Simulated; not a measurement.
# PbGe4O9, PBE: a self-consistent calculation at fixed positions

Program: an electronic-structure code (development build), plane waves with its own PAW datasets. The cell is disordered. It was generated, and needn't be a real material.

## Input

Lengths are in Å, energies in eV and positions fractional. Keys for the starting density, mixing and convergence are left out.

```yaml
crystal:
  lattice:
    - [5.500479, 0.424002, -0.414687]
    - [-0.717553, 6.034284, -0.0797]
    - [-0.051643, 0.027988, 5.428963]
  atoms:
    - { symbol: Pb, position: [0.170594, 0.648945, 0.447062] }
    - { symbol: Ge, position: [0.114577, 0.185239, 0.769221] }
    - { symbol: O, position: [0.342552, 0.533495, 0.950664] }
    - { symbol: O, position: [0.654769, 0.674656, 0.440776] }
    - { symbol: Ge, position: [0.678899, 0.400846, 0.75421] }
    - { symbol: Ge, position: [0.38137, 0.215824, 0.362268] }
    - { symbol: O, position: [0.981162, 0.394839, 0.094686] }
    - { symbol: Ge, position: [0.900577, 0.986795, 0.160116] }
    - { symbol: O, position: [0.633542, 0.75554, 0.907923] }
    - { symbol: O, position: [0.502767, 0.113421, 0.971217] }
    - { symbol: O, position: [0.299132, 0.848608, 0.8604] }
    - { symbol: O, position: [0.009752, 0.651762, 0.878297] }
    - { symbol: O, position: [0.476133, 0.865814, 0.199991] }
    - { symbol: O, position: [0.879184, 0.30008, 0.412605] }
kpoints:
  mp_grid: { grid: [3, 3, 4], shift: [0.5, 0.5, 0.5] }
magnetization:
  spin_polarized: false
scf:
  occupations: { method: fermi_dirac }
  lower_state_search: "off"
hamiltonian:
  pseudopotentials: { kind: paw }
  xc: pbe
basis:
  ecutwfc: 420
```

## Result

- Free energy: -34162.8784 eV per cell, -2440.2056 eV per atom (its zero depends on the PAW datasets)
- Energy extrapolated to zero smearing: -34162.7436 eV per cell
- Valence electrons: 124
- k-points at the start of the run: 18
- Spin: not polarised

Electrons near each atom are the smooth valence density's integral over a sphere (radii in Å: Pb 1.40, Ge 1.40, O 0.95). The spheres may overlap, only waves up to 11 Å⁻¹ are summed, and the values aren't ionic charges.

| Atom | Electrons |
|---|---|
| Pb 1 | 11.83 |
| Ge 2 | 12.60 |
| O 3 | 5.32 |
| O 4 | 5.33 |
| Ge 5 | 12.55 |
| Ge 6 | 12.46 |
| O 7 | 5.39 |
| Ge 8 | 12.46 |
| O 9 | 5.29 |
| O 10 | 5.41 |
| O 11 | 5.32 |
| O 12 | 5.33 |
| O 13 | 5.32 |
| O 14 | 5.44 |

Long-wave Fourier components of the smooth valence density, as its integral over the cell times exp(-iG·r), in electrons:

| h k l | d, Å | Re | Im |
|---|---|---|---|
| 0 1 0 | 6.072 | -3.13 | -7.79 |
| 1 0 0 | 5.508 | 2.68 | -5.73 |
| 0 0 1 | 5.410 | 8.81 | 1.53 |
| 1 -1 0 | 4.166 | -0.33 | -0.28 |
| 0 1 -1 | 4.060 | 6.09 | 18.2 |
| 1 0 -1 | 4.034 | 0.59 | 4.52 |
| 0 1 1 | 4.019 | 14.2 | -8.60 |
| 1 1 0 | 3.999 | -0.66 | -6.54 |
| 1 0 1 | 3.707 | 1.51 | 4.75 |
| 1 -1 -1 | 3.395 | -9.38 | 7.26 |
| 1 1 -1 | 3.326 | -17.9 | -7.98 |
| 1 -1 1 | 3.214 | 10.8 | 9.27 |
| 1 1 1 | 3.116 | 16.9 | 6.38 |
| 0 2 0 | 3.036 | -13.2 | -5.70 |

This state isn't known to be the ground state.
